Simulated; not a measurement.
# Sr2Pd6O8, a composed functional: a self-consistent calculation at fixed positions

Program: an electronic-structure code (development build), plane waves with its own PAW datasets. The cell matches entry 1008074 of the Crystallography Open Database, at 1.039 times its volume per atom.

## Input

Lengths are in Å, energies in eV and positions fractional. Keys for the starting density, mixing and convergence are left out.

```yaml
crystal:
  lattice:
    - [5.90099031, 0.0, 0.0]
    - [0.0, 5.90099031, 0.0]
    - [0.0, 0.0, 5.90099031]
  atoms:
    - { symbol: Sr, position: [0.0, 0.0, 0.0] }
    - { symbol: Sr, position: [0.5, 0.5, 0.5] }
    - { symbol: Pd, position: [0.25, 0.0, 0.5] }
    - { symbol: Pd, position: [0.5, 0.75, 0.0] }
    - { symbol: Pd, position: [0.75, 0.0, 0.5] }
    - { symbol: Pd, position: [0.5, 0.25, 0.0] }
    - { symbol: Pd, position: [0.0, 0.5, 0.75] }
    - { symbol: Pd, position: [0.0, 0.5, 0.25] }
    - { symbol: O, position: [0.25, 0.25, 0.25] }
    - { symbol: O, position: [0.25, 0.75, 0.75] }
    - { symbol: O, position: [0.75, 0.75, 0.25] }
    - { symbol: O, position: [0.75, 0.25, 0.75] }
    - { symbol: O, position: [0.75, 0.75, 0.75] }
    - { symbol: O, position: [0.75, 0.25, 0.25] }
    - { symbol: O, position: [0.25, 0.25, 0.75] }
    - { symbol: O, position: [0.25, 0.75, 0.25] }
kpoints:
  mp_grid: { grid: [3, 3, 3], shift: [0.5, 0.5, 0.5] }
magnetization:
  spin_polarized: false
scf:
  occupations: { method: fermi_dirac, width: 0.0494 }
  lower_state_search: "off"
hamiltonian:
  pseudopotentials: { kind: paw }
  xc:
    exchange: { pbe: { weight: 1.0, kappa: 0.675, mu: 0.189 } }
    correlation: pbe
basis:
  ecutwfc: 420
```

## Result

- Free energy: -53248.0969 eV per cell, -3328.0061 eV per atom (its zero depends on the PAW datasets)
- Energy extrapolated to zero smearing: -53248.0865 eV per cell
- Valence electrons: 176
- k-points at the start of the run: 4
- Spin: not polarised

Electrons near each atom are the smooth valence density's integral over a sphere (radii in Å: Sr 1.40, Pd 1.40, O 0.95). The spheres may overlap, only waves up to 11 Å⁻¹ are summed, and the values aren't ionic charges.

| Atom | Electrons |
|---|---|
| Sr 1 | 8.19 |
| Sr 2 | 8.19 |
| Pd 3 | 17.39 |
| Pd 4 | 17.39 |
| Pd 5 | 17.39 |
| Pd 6 | 17.39 |
| Pd 7 | 17.39 |
| Pd 8 | 17.39 |
| O 9 | 5.62 |
| O 10 | 5.62 |
| O 11 | 5.62 |
| O 12 | 5.62 |
| O 13 | 5.62 |
| O 14 | 5.62 |
| O 15 | 5.62 |
| O 16 | 5.62 |

Long-wave Fourier components of the smooth valence density, as its integral over the cell times exp(-iG·r), in electrons:

| h k l | d, Å | Re | Im |
|---|---|---|---|
| 0 1 1 | 4.173 | -15.3 | 0.00 |
| 0 1 -1 | 4.173 | -15.3 | 0.00 |
| 1 0 1 | 4.173 | -15.3 | 0.00 |
| 1 0 -1 | 4.173 | -15.3 | 0.00 |
| 1 1 0 | 4.173 | -15.3 | 0.00 |
| 1 -1 0 | 4.173 | -15.3 | 0.00 |
| 0 0 2 | 2.950 | -2.61 | 0.00 |
| 0 2 0 | 2.950 | -2.61 | 0.00 |
| 2 0 0 | 2.950 | -2.61 | 0.00 |
| 0 1 2 | 2.639 | 41.4 | 0.00 |
| 0 1 -2 | 2.639 | 41.4 | 0.00 |
| 0 2 1 | 2.639 | -41.4 | 0.00 |
| 0 2 -1 | 2.639 | -41.4 | 0.00 |
| 1 0 2 | 2.639 | -41.4 | 0.00 |

This state isn't known to be the ground state.
